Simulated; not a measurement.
# AlF4, B3LYP: a self-consistent calculation at fixed positions

Program: an electronic-structure code (development build), plane waves with its own PAW datasets. The system is an isolated atom, molecule or cluster in a periodic box.

## Input

Lengths are in Å, energies in eV and positions fractional. Keys for the starting density, mixing and convergence are left out.

```yaml
crystal:
  lattice:
    - [13.07307, 0.0, 0.0]
    - [0.0, 13.07307, 0.0]
    - [0.0, 0.0, 13.07307]
  atoms:
    - { symbol: Al, position: [0.5, 0.5, 0.5] }
    - { symbol: F, position: [0.625375851, 0.5, 0.5] }
    - { symbol: F, position: [0.5, 0.625375851, 0.5] }
    - { symbol: F, position: [0.374624149, 0.5, 0.5] }
    - { symbol: F, position: [0.5, 0.374624149, 0.5] }
kpoints:
  mp_grid: { grid: [1, 1, 1], shift: [0, 0, 0] }
magnetization:
  spin_polarized: false
scf:
  occupations: { method: fermi_dirac }
hamiltonian:
  pseudopotentials: { kind: paw }
  xc: b3lyp
total_charge: 1
basis:
  ecutwfc: 420
```

## Result

- Free energy: -3771.9146 eV per cell, -754.3829 eV per atom (its zero depends on the PAW datasets)
- Valence electrons: 30
- k-points at the start of the run: 1
- Spin: not polarised

Electrons near each atom are the smooth valence density's integral over a sphere (radii in Å: Al 1.40, F 0.96). The spheres may overlap, only waves up to 11 Å⁻¹ are summed, and the values aren't ionic charges.

| Atom | Electrons |
|---|---|
| Al 1 | 6.12 |
| F 2 | 6.56 |
| F 3 | 6.56 |
| F 4 | 6.56 |
| F 5 | 6.56 |

Long-wave Fourier components of the smooth valence density, as its integral over the cell times exp(-iG·r), in electrons:

| h k l | d, Å | Re | Im |
|---|---|---|---|
| 0 0 1 | 13.073 | -29.5 | 0.00 |
| 0 1 0 | 13.073 | -25.4 | 0.00 |
| 1 0 0 | 13.073 | -25.4 | 0.00 |
| 0 1 1 | 9.244 | 24.9 | 0.00 |
| 0 1 -1 | 9.244 | 24.9 | 0.00 |
| 1 0 1 | 9.244 | 24.9 | 0.00 |
| 1 0 -1 | 9.244 | 24.9 | 0.00 |
| 1 1 0 | 9.244 | 20.9 | 0.00 |
| 1 -1 0 | 9.244 | 20.9 | 0.00 |
| 1 1 1 | 7.548 | -20.5 | 0.00 |
| 1 1 -1 | 7.548 | -20.5 | 0.00 |
| 1 -1 1 | 7.548 | -20.5 | 0.00 |
| 1 -1 -1 | 7.548 | -20.5 | 0.00 |
| 0 0 2 | 6.537 | 28.0 | 0.00 |

This state isn't known to be the ground state.
